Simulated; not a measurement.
# Lu2Cl4, PBE: a self-consistent calculation at fixed positions

Program: an electronic-structure code (development build), plane waves with its own PAW datasets. The cell is a known structure type with other elements put in, then strained and with its atoms displaced. It was generated, and needn't be a real material.

## Input

Lengths are in Å, energies in eV and positions fractional. Keys for the starting density, mixing and convergence are left out.

```yaml
crystal:
  lattice:
    - [4.019258, -0.019238, -0.019089]
    - [-0.019238, 3.96991, 0.03279]
    - [-0.042361, 0.072763, 8.80437]
  atoms:
    - { symbol: Lu, position: [0.746464, 0.737476, 0.37106] }
    - { symbol: Lu, position: [0.254221, 0.257549, 0.630194] }
    - { symbol: Cl, position: [0.249836, 0.260716, 0.172321] }
    - { symbol: Cl, position: [0.745773, 0.754997, 0.820927] }
    - { symbol: Cl, position: [0.749091, 0.26388, 0.508562] }
    - { symbol: Cl, position: [0.255153, 0.766213, 0.494959] }
kpoints:
  mp_grid: { grid: [5, 5, 2], shift: [0.0, 0.0, 0.5] }
magnetization:
  spin_polarized: false
scf:
  occupations: { method: fermi_dirac, width: 0.0928 }
  lower_state_search: "off"
hamiltonian:
  pseudopotentials: { kind: paw }
  xc: pbe
basis:
  ecutwfc: 420
```

## Result

- Free energy: -33785.1707 eV per cell, -5630.8618 eV per atom (its zero depends on the PAW datasets)
- Energy extrapolated to zero smearing: -33785.0876 eV per cell
- Valence electrons: 78
- k-points at the start of the run: 25
- Spin: not polarised

Electrons near each atom are the smooth valence density's integral over a sphere (radii in Å: Lu 1.40, Cl 1.28). The spheres may overlap, only waves up to 11 Å⁻¹ are summed, and the values aren't ionic charges.

| Atom | Electrons |
|---|---|
| Lu 1 | 23.55 |
| Lu 2 | 23.57 |
| Cl 3 | 6.13 |
| Cl 4 | 6.13 |
| Cl 5 | 6.93 |
| Cl 6 | 6.90 |

Long-wave Fourier components of the smooth valence density, as its integral over the cell times exp(-iG·r), in electrons:

| h k l | d, Å | Re | Im |
|---|---|---|---|
| 0 0 1 | 8.803 | -39.3 | 0.39 |
| 0 0 2 | 4.402 | 1.95 | -0.48 |
| 1 0 0 | 4.019 | -1.28 | -0.01 |
| 0 1 0 | 3.969 | -2.61 | -0.06 |
| 1 0 -1 | 3.669 | -18.4 | -0.10 |
| 1 0 1 | 3.643 | 19.9 | -0.44 |
| 0 1 1 | 3.641 | 21.4 | 0.56 |
| 0 1 -1 | 3.596 | -18.3 | -1.01 |
| 1 0 -2 | 2.982 | 39.3 | 0.03 |
| 0 1 2 | 2.972 | -40.1 | -0.17 |
| 1 0 2 | 2.954 | -39.1 | 0.02 |
| 0 0 3 | 2.934 | 12.7 | -0.51 |
| 0 1 -2 | 2.924 | 40.1 | 0.26 |
| 1 -1 0 | 2.838 | 33.2 | -0.72 |

This state isn't known to be the ground state.
